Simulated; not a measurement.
# Ag2Fe2S4, PBE: a self-consistent calculation at fixed positions

Program: an electronic-structure code (development build), plane waves with its own PAW datasets. The cell is disordered. It was generated, and needn't be a real material.

## Input

Lengths are in Å, energies in eV and positions fractional. Keys for the starting density, mixing and convergence are left out.

```yaml
crystal:
  lattice:
    - [5.771131, 0.721412, -0.15412]
    - [1.309438, 6.088711, -0.182802]
    - [0.495004, 0.07666, 5.215916]
  atoms:
    - { symbol: Ag, position: [0.22389, 0.310117, 0.160033] }
    - { symbol: Ag, position: [0.30958, 0.552549, 0.649436] }
    - { symbol: Fe, position: [0.816884, 0.500406, 0.801726] }
    - { symbol: Fe, position: [0.213395, 0.063708, 0.662033] }
    - { symbol: S, position: [0.884911, 0.734711, 0.362727] }
    - { symbol: S, position: [0.741431, 0.086812, 0.073007] }
    - { symbol: S, position: [0.717355, 0.136005, 0.580959] }
    - { symbol: S, position: [0.430561, 0.820394, 0.081791] }
kpoints:
  mp_grid: { grid: [4, 3, 4], shift: [0.5, 0.5, 0.0] }
magnetization:
  spin_polarized: false
scf:
  occupations: { method: fermi_dirac }
  lower_state_search: "off"
hamiltonian:
  pseudopotentials: { kind: paw }
  xc: pbe
basis:
  ecutwfc: 420
```

## Result

- Free energy: -27741.3653 eV per cell, -3467.6707 eV per atom (its zero depends on the PAW datasets)
- Energy extrapolated to zero smearing: -27741.0499 eV per cell
- Valence electrons: 94
- k-points at the start of the run: 24
- Spin: not polarised

Electrons near each atom are the smooth valence density's integral over a sphere (radii in Å: Ag 1.40, Fe 1.40, S 1.32). The spheres may overlap, only waves up to 11 Å⁻¹ are summed, and the values aren't ionic charges.

| Atom | Electrons |
|---|---|
| Ag 1 | 17.83 |
| Ag 2 | 17.83 |
| Fe 3 | 14.90 |
| Fe 4 | 14.86 |
| S 5 | 4.98 |
| S 6 | 4.97 |
| S 7 | 5.00 |
| S 8 | 4.95 |

Long-wave Fourier components of the smooth valence density, as its integral over the cell times exp(-iG·r), in electrons:

| h k l | d, Å | Re | Im |
|---|---|---|---|
| 0 1 0 | 5.880 | -14.5 | -12.8 |
| 1 0 0 | 5.477 | 3.80 | -22.4 |
| 0 0 1 | 5.226 | -2.61 | 19.2 |
| 1 1 0 | 4.896 | -11.8 | -4.73 |
| 0 1 -1 | 3.944 | 3.67 | 3.15 |
| 1 0 1 | 3.924 | -0.32 | 8.18 |
| 0 1 1 | 3.870 | -8.87 | -15.7 |
| 1 1 1 | 3.662 | 3.03 | 8.52 |
| 1 0 -1 | 3.653 | 1.28 | 7.24 |
| 1 1 -1 | 3.490 | -26.8 | -19.9 |
| 1 -1 0 | 3.475 | 9.61 | 3.54 |
| 1 2 0 | 3.044 | 0.25 | 3.21 |
| 1 -1 1 | 2.972 | 10.8 | -6.78 |
| 0 2 0 | 2.940 | 16.5 | -10.3 |

This state isn't known to be the ground state.
